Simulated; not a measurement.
# La2Fe2O6, PBE with spin-orbit coupling: a self-consistent calculation at fixed positions

Program: an electronic-structure code (development build), plane waves with its own PAW datasets. The cell is strained, with displaced atoms. It was generated, and needn't be a real material.

## Input

Lengths are in Å, energies in eV and positions fractional. Keys for the starting density, mixing and convergence are left out.

```yaml
crystal:
  lattice:
    - [2.845563, 1.575945, 4.346441]
    - [-2.95885, 1.522377, 4.43543]
    - [-0.103035, -3.306805, 4.46521]
  atoms:
    - { symbol: La, position: [0.204718, 0.256316, 0.283421] }
    - { symbol: La, position: [0.73832, 0.738335, 0.742533] }
    - { symbol: Fe, position: [0.997831, 0.054113, 0.972862] }
    - { symbol: Fe, position: [0.494954, 0.492757, 0.527063] }
    - { symbol: O, position: [0.312368, 0.143007, 0.798979] }
    - { symbol: O, position: [0.72567, 0.270619, 0.213445] }
    - { symbol: O, position: [0.230696, 0.762179, 0.262856] }
    - { symbol: O, position: [0.70419, 0.743048, 0.245898] }
    - { symbol: O, position: [0.215012, 0.682175, 0.830739] }
    - { symbol: O, position: [0.805145, 0.234799, 0.731957] }
kpoints:
  mp_grid: { grid: [4, 4, 4], shift: [0.5, 0.5, 0.5] }
magnetization:
  noncollinear: true
  spin_orbit: true
scf:
  occupations: { method: fermi_dirac }
hamiltonian:
  pseudopotentials: { kind: paw_fr }
  xc: pbe
basis:
  ecutwfc: 420
```

## Result

- Free energy: -24882.1108 eV per cell, -2488.2111 eV per atom (its zero depends on the PAW datasets)
- Energy extrapolated to zero smearing: -24881.9399 eV per cell
- Valence electrons: 90
- k-points at the start of the run: 32
- Spin: spinor wavefunctions, with every site's spin moment under 0.01 μB

Electrons near each atom are the smooth valence density's integral over a sphere (radii in Å: La 1.40, Fe 1.40, O 0.95). The spheres may overlap, only waves up to 11 Å⁻¹ are summed, and the values aren't ionic charges.

| Atom | Electrons |
|---|---|
| La 1 | 8.14 |
| La 2 | 8.12 |
| Fe 3 | 17.28 |
| Fe 4 | 16.16 |
| O 5 | 5.75 |
| O 6 | 5.63 |
| O 7 | 5.59 |
| O 8 | 5.63 |
| O 9 | 5.60 |
| O 10 | 5.76 |

Long-wave Fourier components of the smooth valence density, as its integral over the cell times exp(-iG·r), in electrons:

| h k l | d, Å | Re | Im |
|---|---|---|---|
| 0 1 0 | 4.646 | -0.50 | -4.28 |
| 1 0 0 | 4.628 | 0.66 | -0.04 |
| 0 0 1 | 4.603 | 2.82 | 3.81 |
| 1 1 1 | 4.412 | 0.02 | -0.98 |
| 0 1 1 | 4.085 | 23.7 | -0.68 |
| 1 0 1 | 3.939 | 22.1 | -0.85 |
| 1 1 0 | 3.858 | 23.1 | -6.23 |
| 1 -1 0 | 2.901 | 18.5 | 2.84 |
| 1 0 -1 | 2.848 | 20.5 | -2.03 |
| 0 1 -1 | 2.804 | 18.5 | -3.93 |
| 1 1 2 | 2.774 | 19.8 | -2.12 |
| 1 2 1 | 2.764 | 20.4 | -12.5 |
| 2 1 1 | 2.710 | 20.3 | 3.67 |
| 1 -1 -1 | 2.486 | -2.93 | 0.24 |

A later search on this cell and these settings reached a state 116 meV per atom lower, so the state above isn't the ground state.
